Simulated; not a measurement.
# Ni2Sn2Tm, r2SCAN with spin-orbit coupling: a self-consistent calculation at fixed positions

Program: an electronic-structure code (development build), plane waves with its own PAW datasets. The cell is a known structure type with other elements put in, then strained and with its atoms displaced. It was generated, and needn't be a real material.

## Input

Lengths are in Å, energies in eV and positions fractional. Keys for the starting density, mixing and convergence are left out.

```yaml
crystal:
  lattice:
    - [-0.069432, 4.204993, -0.109611]
    - [4.164555, -0.069432, 0.098825]
    - [1.927426, 2.201027, -5.121012]
  atoms:
    - { symbol: Ni, position: [0.750908, 0.253183, 0.483698], spin: 2, spin_axis: [-0.0165, 0.99952, -0.02605] }
    - { symbol: Ni, position: [0.32337, 0.766599, 0.501767], spin: 2, spin_axis: [-0.0165, 0.99952, -0.02605] }
    - { symbol: Sn, position: [0.333713, 0.378168, 0.295095] }
    - { symbol: Sn, position: [0.611842, 0.617184, 0.725233] }
    - { symbol: Tm, position: [0.020785, 0.011365, 0.986407], spin: 2, spin_axis: [-0.0165, 0.99952, -0.02605] }
kpoints:
  mp_grid: { grid: [5, 5, 4], shift: [0.5, 0.0, 0.5] }
magnetization:
  noncollinear: true
  spin_orbit: true
scf:
  occupations: { method: fermi_dirac }
hamiltonian:
  pseudopotentials: { kind: paw_fr }
  xc: r2scan
basis:
  ecutwfc: 500
```

## Result

- Free energy: -36644.8129 eV per cell, -7328.9626 eV per atom (its zero depends on the PAW datasets)
- Energy extrapolated to zero smearing: -36644.7406 eV per cell
- Valence electrons: 87
- k-points at the start of the run: 100
- Spin: spinor wavefunctions
- Total spin moment of the cell: about (0.0, 1.5, 0.0) μB

Electrons near each atom are the smooth valence density's integral over a sphere (radii in Å: Ni 1.38, Sn 1.40, Tm 1.40). The spheres may overlap, only waves up to 11 Å⁻¹ are summed, and the values aren't ionic charges. The spin moments are the program's own, under a smooth weight round each atom that overlaps its neighbours', so an atom can show some of a neighbour's spin and they needn't add up to the total.

| Atom | Electrons | Spin moment (x, y, z), μB |
|---|---|---|
| Ni 1 | 18.23 | 0.00, 0.01, 0.00 |
| Ni 2 | 18.34 | 0.00, 0.01, 0.00 |
| Sn 3 | 12.76 | 0.00, 0.00, 0.00 |
| Sn 4 | 12.88 | 0.00, 0.00, 0.00 |
| Tm 5 | 20.75 | -0.02, 1.47, -0.04 |

Long-wave Fourier components of the smooth valence density, as its integral over the cell times exp(-iG·r), in electrons:

| h k l | d, Å | Re | Im |
|---|---|---|---|
| 0 0 1 | 5.106 | -17.8 | 0.51 |
| 1 0 1 | 3.955 | 14.3 | -3.73 |
| 0 1 0 | 3.916 | 4.56 | -1.57 |
| 1 0 0 | 3.816 | -1.50 | -2.86 |
| 0 1 1 | 3.792 | 4.78 | 0.78 |
| 1 -1 0 | 3.003 | 5.12 | 6.24 |
| 1 1 1 | 2.910 | 6.05 | 6.49 |
| 1 0 2 | 2.713 | 19.6 | 2.43 |
| 0 1 -1 | 2.696 | 27.1 | -1.39 |
| 1 -1 1 | 2.671 | 38.0 | -2.93 |
| 1 0 -1 | 2.581 | 30.2 | -1.29 |
| 0 1 2 | 2.577 | 31.4 | 0.01 |
| 0 0 2 | 2.553 | 26.0 | 6.31 |
| 1 1 2 | 2.532 | 31.5 | -5.48 |

This state isn't known to be the ground state. An open f shell has many self-consistent states, and a run often ends in a higher one.
